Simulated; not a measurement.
# SnO3, BLYP: a self-consistent calculation at fixed positions

Program: an electronic-structure code (development build), plane waves with its own PAW datasets. The system is an isolated atom, molecule or cluster in a periodic box.

## Input

Lengths are in Å, energies in eV and positions fractional. Keys for the starting density, mixing and convergence are left out.

```yaml
crystal:
  lattice:
    - [9.647743, 0.0, 0.0]
    - [0.0, 10.374621, 0.0]
    - [0.0, 0.0, 10.508331]
  atoms:
    - { symbol: Sn, position: [0.476177892, 0.486128411, 0.52467173] }
    - { symbol: O, position: [0.589576785, 0.381667711, 0.575343317] }
    - { symbol: O, position: [0.411410461, 0.618332289, 0.623188689] }
    - { symbol: O, position: [0.410423215, 0.479775659, 0.376811311] }
kpoints:
  mp_grid: { grid: [1, 1, 1], shift: [0.0, 0.0, 0.0] }
magnetization:
  spin_polarized: true
scf:
  occupations: { method: fermi_dirac }
hamiltonian:
  pseudopotentials: { kind: paw }
  xc: blyp
total_charge: 1
basis:
  ecutwfc: 420
```

## Result

- Free energy: -7728.4730 eV per cell, -1932.1182 eV per atom (its zero depends on the PAW datasets)
- Energy extrapolated to zero smearing: -7728.4413 eV per cell
- Valence electrons: 31
- k-points at the start of the run: 1
- Spin: collinear
- Total spin moment of the cell: about 3.0 μB

Electrons near each atom are the smooth valence density's integral over a sphere (radii in Å: Sn 1.40, O 0.95). The spheres may overlap, only waves up to 11 Å⁻¹ are summed, and the values aren't ionic charges. The spin moments are the program's own, from other spheres that don't overlap.

| Atom | Electrons | Spin moment, μB |
|---|---|---|
| Sn 1 | 14.23 | 0.06 |
| O 2 | 5.63 | 0.65 |
| O 3 | 5.35 | 0.94 |
| O 4 | 5.54 | 0.74 |

Long-wave Fourier components of the smooth valence density, as its integral over the cell times exp(-iG·r), in electrons:

| h k l | d, Å | Re | Im |
|---|---|---|---|
| 0 0 1 | 10.508 | -25.8 | 4.56 |
| 0 1 0 | 10.375 | -26.7 | -1.86 |
| 1 0 0 | 9.648 | -26.9 | -4.88 |
| 0 1 1 | 7.383 | 21.1 | -0.42 |
| 0 1 -1 | 7.383 | 23.6 | 4.92 |
| 1 0 1 | 7.107 | 21.4 | -0.67 |
| 1 0 -1 | 7.107 | 23.8 | 7.27 |
| 1 1 0 | 7.065 | 26.9 | 6.35 |
| 1 -1 0 | 7.065 | 19.8 | 3.09 |
| 1 1 1 | 5.863 | -20.2 | -0.30 |
| 1 1 -1 | 5.863 | -24.9 | -10.2 |
| 1 -1 1 | 5.863 | -16.6 | -1.54 |
| 1 -1 -1 | 5.863 | -17.2 | -1.22 |
| 0 0 2 | 5.254 | 13.7 | -7.73 |

This state isn't known to be the ground state.
